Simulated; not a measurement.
# N2Cu4I, r2SCAN: a self-consistent calculation at fixed positions

Program: an electronic-structure code (development build), plane waves with its own PAW datasets. The cell is a crystal's, with a point defect. It was generated, and needn't be a real material.

## Input

Lengths are in Å, energies in eV and positions fractional. Keys for the starting density, mixing and convergence are left out.

```yaml
crystal:
  lattice:
    - [0.083453, 4.73024, 4.623239]
    - [4.470183, 0.034227, 4.672464]
    - [4.497137, 4.806421, 0.007272]
  atoms:
    - { symbol: "N", position: [0.024125, 0.981838, 0.008382] }
    - { symbol: "N", position: [0.2602, 0.224085, 0.26899] }
    - { symbol: Cu, position: [0.131091, 0.14214, 0.12225] }
    - { symbol: Cu, position: [0.607659, 0.128946, 0.129869] }
    - { symbol: Cu, position: [0.112537, 0.129245, 0.664011] }
    - { symbol: Cu, position: [0.115942, 0.60622, 0.138361] }
    - { symbol: I, position: [0.520456, 0.419311, 0.500366] }
kpoints:
  mp_grid: { grid: [4, 4, 4], shift: [0.0, 0.0, 0.5] }
magnetization:
  spin_polarized: false
scf:
  occupations: { method: gaussian, width: 0.2524 }
  lower_state_search: "off"
hamiltonian:
  pseudopotentials: { kind: paw }
  xc: r2scan
total_charge: -1
basis:
  ecutwfc: 500
```

## Result

- Free energy: -34813.3369 eV per cell, -4973.3338 eV per atom (its zero depends on the PAW datasets)
- Energy extrapolated to zero smearing: -34813.1982 eV per cell
- Valence electrons: 104
- k-points at the start of the run: 32
- Spin: not polarised

Electrons near each atom are the smooth valence density's integral over a sphere (radii in Å: N 1.02, Cu 1.40, I 1.40). The spheres may overlap, only waves up to 11 Å⁻¹ are summed, and the values aren't ionic charges.

| Atom | Electrons |
|---|---|
| N 1 | 4.75 |
| N 2 | 4.81 |
| Cu 3 | 18.46 |
| Cu 4 | 18.58 |
| Cu 5 | 18.53 |
| Cu 6 | 18.38 |
| I 7 | 15.08 |

Long-wave Fourier components of the smooth valence density, as its integral over the cell times exp(-iG·r), in electrons:

| h k l | d, Å | Re | Im |
|---|---|---|---|
| 1 1 1 | 5.370 | 14.5 | 24.1 |
| 0 0 1 | 5.355 | 16.2 | -27.6 |
| 0 1 0 | 5.314 | 13.8 | -38.6 |
| 1 0 0 | 5.239 | 14.3 | -27.8 |
| 1 0 1 | 4.750 | 14.2 | -2.16 |
| 1 1 0 | 4.644 | 6.69 | 4.27 |
| 0 1 1 | 4.441 | 13.0 | 5.95 |
| 0 1 -1 | 3.336 | 17.4 | -1.12 |
| 2 1 1 | 3.305 | 18.0 | 2.03 |
| 1 1 2 | 3.284 | 18.9 | 11.5 |
| 1 2 1 | 3.230 | 14.4 | 6.48 |
| 1 -1 0 | 3.206 | 15.6 | -6.59 |
| 1 0 -1 | 3.189 | 18.5 | -7.08 |
| 1 0 2 | 2.864 | -30.3 | -9.97 |

This state isn't known to be the ground state.
